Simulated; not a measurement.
# K2F6RhNa, r2SCAN: a self-consistent calculation at fixed positions

Program: an electronic-structure code (development build), plane waves with its own PAW datasets. The cell is strained, with displaced atoms. It was generated, and needn't be a real material.

## Input

Lengths are in Å, energies in eV and positions fractional. Keys for the starting density, mixing and convergence are left out.

```yaml
crystal:
  lattice:
    - [0.085417, 4.185774, 4.257099]
    - [4.36794, 0.006549, 4.335967]
    - [4.295896, 4.192598, 0.078593]
  atoms:
    - { symbol: K, position: [0.268487, 0.286351, 0.238739] }
    - { symbol: K, position: [0.749295, 0.752379, 0.74697] }
    - { symbol: F, position: [0.764157, 0.2621, 0.26019] }
    - { symbol: F, position: [0.217171, 0.791257, 0.258444] }
    - { symbol: F, position: [0.228183, 0.810576, 0.736822] }
    - { symbol: F, position: [0.790987, 0.283696, 0.746227] }
    - { symbol: F, position: [0.251715, 0.21557, 0.794133] }
    - { symbol: F, position: [0.732965, 0.805382, 0.207629] }
    - { symbol: Rh, position: [0.98807, 0.038992, 0.010629] }
    - { symbol: Na, position: [0.55062, 0.526486, 0.438347] }
kpoints:
  mp_grid: { grid: [4, 4, 4], shift: [0.0, 0.0, 0.0] }
magnetization:
  spin_polarized: false
scf:
  occupations: { method: fermi_dirac, width: 0.0171 }
  lower_state_search: "off"
hamiltonian:
  pseudopotentials: { kind: paw }
  xc: r2scan
total_charge: 2
basis:
  ecutwfc: 500
```

## Result

- Free energy: -15860.7431 eV per cell, -1586.0743 eV per atom (its zero depends on the PAW datasets)
- Energy extrapolated to zero smearing: -15860.7284 eV per cell
- Valence electrons: 84
- k-points at the start of the run: 36
- Spin: not polarised

Electrons near each atom are the smooth valence density's integral over a sphere (radii in Å: K 1.40, F 0.96, Rh 1.40, Na 1.40). The spheres may overlap, only waves up to 11 Å⁻¹ are summed, and the values aren't ionic charges.

| Atom | Electrons |
|---|---|
| K 1 | 7.77 |
| K 2 | 7.77 |
| F 3 | 6.63 |
| F 4 | 6.60 |
| F 5 | 6.54 |
| F 6 | 6.62 |
| F 7 | 6.62 |
| F 8 | 6.60 |
| Rh 9 | 16.06 |
| Na 10 | 8.71 |

Long-wave Fourier components of the smooth valence density, as its integral over the cell times exp(-iG·r), in electrons:

| h k l | d, Å | Re | Im |
|---|---|---|---|
| 1 1 1 | 4.964 | 8.45 | -3.12 |
| 0 1 0 | 4.954 | 9.86 | -2.49 |
| 0 0 1 | 4.845 | 8.65 | -3.85 |
| 1 0 0 | 4.835 | 8.90 | 3.41 |
| 0 1 1 | 4.287 | 18.8 | -2.53 |
| 1 1 0 | 4.255 | 18.4 | -8.84 |
| 1 0 1 | 4.186 | 19.0 | 2.18 |
| 1 2 1 | 3.077 | 14.3 | -9.01 |
| 1 1 2 | 3.000 | 15.6 | 2.77 |
| 1 -1 0 | 2.990 | 16.1 | -0.76 |
| 0 1 -1 | 2.984 | 16.1 | -6.54 |
| 2 1 1 | 2.984 | 16.2 | -5.36 |
| 1 0 -1 | 2.966 | 14.1 | -4.74 |
| 1 2 2 | 2.606 | -0.20 | -5.41 |

This state isn't known to be the ground state.
